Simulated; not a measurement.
# Rh2Pb4, r2SCAN: a self-consistent calculation at fixed positions

Program: an electronic-structure code (development build), plane waves with its own PAW datasets. The cell is a known structure type with other elements put in, at an estimated volume. It was generated, and needn't be a real material.

## Input

Lengths are in Å, energies in eV and positions fractional. Keys for the starting density, mixing and convergence are left out.

```yaml
crystal:
  lattice:
    - [-3.429954, 3.429954, 2.919833]
    - [3.429954, -3.429954, 2.919833]
    - [3.429954, 3.429954, -2.919833]
  atoms:
    - { symbol: Rh, position: [0.25, 0.25, 0.0] }
    - { symbol: Rh, position: [0.75, 0.75, 0.0] }
    - { symbol: Pb, position: [0.6636, 0.1636, 0.8272] }
    - { symbol: Pb, position: [0.1636, 0.3364, 0.5] }
    - { symbol: Pb, position: [0.3364, 0.8364, 0.1728] }
    - { symbol: Pb, position: [0.8364, 0.6636, 0.5] }
kpoints:
  mp_grid: { grid: [4, 4, 4], shift: [0.0, 0.0, 0.0] }
magnetization:
  spin_polarized: false
scf:
  occupations: { method: fermi_dirac }
  lower_state_search: "off"
hamiltonian:
  pseudopotentials: { kind: paw }
  xc: r2scan
basis:
  ecutwfc: 500
```

## Result

- Free energy: -60514.6261 eV per cell, -10085.7710 eV per atom (its zero depends on the PAW datasets)
- Energy extrapolated to zero smearing: -60514.5844 eV per cell
- Valence electrons: 90
- k-points at the start of the run: 13
- Spin: not polarised

Electrons near each atom are the smooth valence density's integral over a sphere (radii in Å: Rh 1.40, Pb 1.40). The spheres may overlap, only waves up to 11 Å⁻¹ are summed, and the values aren't ionic charges.

| Atom | Electrons |
|---|---|
| Rh 1 | 16.18 |
| Rh 2 | 16.18 |
| Pb 3 | 12.04 |
| Pb 4 | 12.04 |
| Pb 5 | 12.04 |
| Pb 6 | 12.04 |

Long-wave Fourier components of the smooth valence density, as its integral over the cell times exp(-iG·r), in electrons:

| h k l | d, Å | Re | Im |
|---|---|---|---|
| 0 0 1 | 4.851 | 16.9 | 0.00 |
| 1 -1 0 | 4.851 | 16.9 | 0.00 |
| 1 -1 1 | 3.430 | 8.01 | 0.00 |
| 1 -1 -1 | 3.430 | 8.01 | 0.00 |
| 1 1 -1 | 2.920 | 8.13 | 0.00 |
| 0 1 1 | 2.716 | 20.3 | 0.00 |
| 0 1 -2 | 2.716 | -20.3 | 0.00 |
| 1 0 1 | 2.716 | -20.3 | 0.00 |
| 1 0 -2 | 2.716 | 20.3 | 0.00 |
| 1 -2 0 | 2.716 | -20.3 | 0.00 |
| 1 -2 1 | 2.716 | 20.3 | 0.00 |
| 2 -1 0 | 2.716 | 20.3 | 0.00 |
| 2 -1 -1 | 2.716 | -20.3 | 0.00 |
| 0 2 -1 | 2.502 | -24.5 | 0.00 |

This state isn't known to be the ground state.
